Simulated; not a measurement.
# Pb2PdTeO6, r2SCAN +U: a self-consistent calculation at fixed positions

Program: an electronic-structure code (development build), plane waves with its own PAW datasets. The cell is a known structure type with other elements put in, at an estimated volume. It was generated, and needn't be a real material.

## Input

Lengths are in Å, energies in eV and positions fractional. Keys for the starting density, mixing and convergence are left out.

```yaml
crystal:
  lattice:
    - [-2.867815, 2.867815, 4.054485]
    - [2.867815, -2.867815, 4.054485]
    - [2.867815, 2.867815, -4.054485]
  atoms:
    - { symbol: Pb, position: [0.25, 0.75, 0.5] }
    - { symbol: Pb, position: [0.75, 0.25, 0.5] }
    - { symbol: Pd, position: [0.0, 0.0, 0.0] }
    - { symbol: Te, position: [0.5, 0.5, 0.0] }
    - { symbol: O, position: [0.26145, 0.26145, 0.5229] }
    - { symbol: O, position: [0.26145, 0.73855, 0.0] }
    - { symbol: O, position: [0.73855, 0.73855, 0.4771] }
    - { symbol: O, position: [0.73855, 0.26145, 0.0] }
    - { symbol: O, position: [0.2596, 0.2596, 0.0] }
    - { symbol: O, position: [0.7404, 0.7404, 0.0] }
kpoints:
  mp_grid: { grid: [4, 4, 5], shift: [0.0, 0.0, 0.5] }
magnetization:
  spin_polarized: true
scf:
  occupations: { method: fermi_dirac, width: 0.0103 }
hamiltonian:
  pseudopotentials: { kind: paw }
  xc: r2scan
  hubbard:
    projectors: all-electron-ortho-atomic
    sites:
      - { species: Pd, l: d, u_eff: 1.26 }
      - { species: O, l: p, u_eff: 4.58 }
    double_counting: amf
basis:
  ecutwfc: 500
```

## Result

- Free energy: -41228.1795 eV per cell, -4122.8180 eV per atom (its zero depends on the PAW datasets)
- Energy extrapolated to zero smearing: -41228.1791 eV per cell
- Valence electrons: 98
- k-points at the start of the run: 27
- Spin: collinear
- Total spin moment of the cell: about 1.2 μB

Electrons near each atom are the smooth valence density's integral over a sphere (radii in Å: Pb 1.40, Pd 1.40, Te 1.40, O 0.95). The spheres may overlap, only waves up to 11 Å⁻¹ are summed, and the values aren't ionic charges. The spin moments are the program's own, from other spheres that don't overlap.

| Atom | Electrons | Spin moment, μB |
|---|---|---|
| Pb 1 | 11.70 | 0.00 |
| Pb 2 | 11.70 | 0.00 |
| Pd 3 | 17.35 | 0.83 |
| Te 4 | 15.25 | 0.02 |
| O 5 | 5.74 | 0.03 |
| O 6 | 5.74 | 0.04 |
| O 7 | 5.74 | 0.03 |
| O 8 | 5.74 | 0.04 |
| O 9 | 5.74 | 0.04 |
| O 10 | 5.74 | 0.04 |

Long-wave Fourier components of the smooth valence density, as its integral over the cell times exp(-iG·r), in electrons:

| h k l | d, Å | Re | Im |
|---|---|---|---|
| 0 1 0 | 4.683 | 0.34 | 0.00 |
| 0 1 -1 | 4.683 | 0.34 | 0.00 |
| 1 0 0 | 4.683 | 0.34 | 0.00 |
| 1 0 -1 | 4.683 | 0.34 | 0.00 |
| 0 0 1 | 4.056 | 16.7 | 0.00 |
| 1 -1 0 | 4.056 | 16.6 | 0.00 |
| 1 1 -1 | 4.054 | 16.6 | 0.00 |
| 1 -1 1 | 2.868 | 25.5 | 0.00 |
| 1 -1 -1 | 2.868 | 25.5 | 0.00 |
| 0 2 -1 | 2.867 | 25.4 | 0.00 |
| 1 1 0 | 2.867 | 25.5 | 0.00 |
| 1 1 -2 | 2.867 | 25.5 | 0.00 |
| 2 0 -1 | 2.867 | 25.4 | 0.00 |
| 0 1 1 | 2.446 | 2.66 | 0.00 |

This state isn't known to be the ground state.
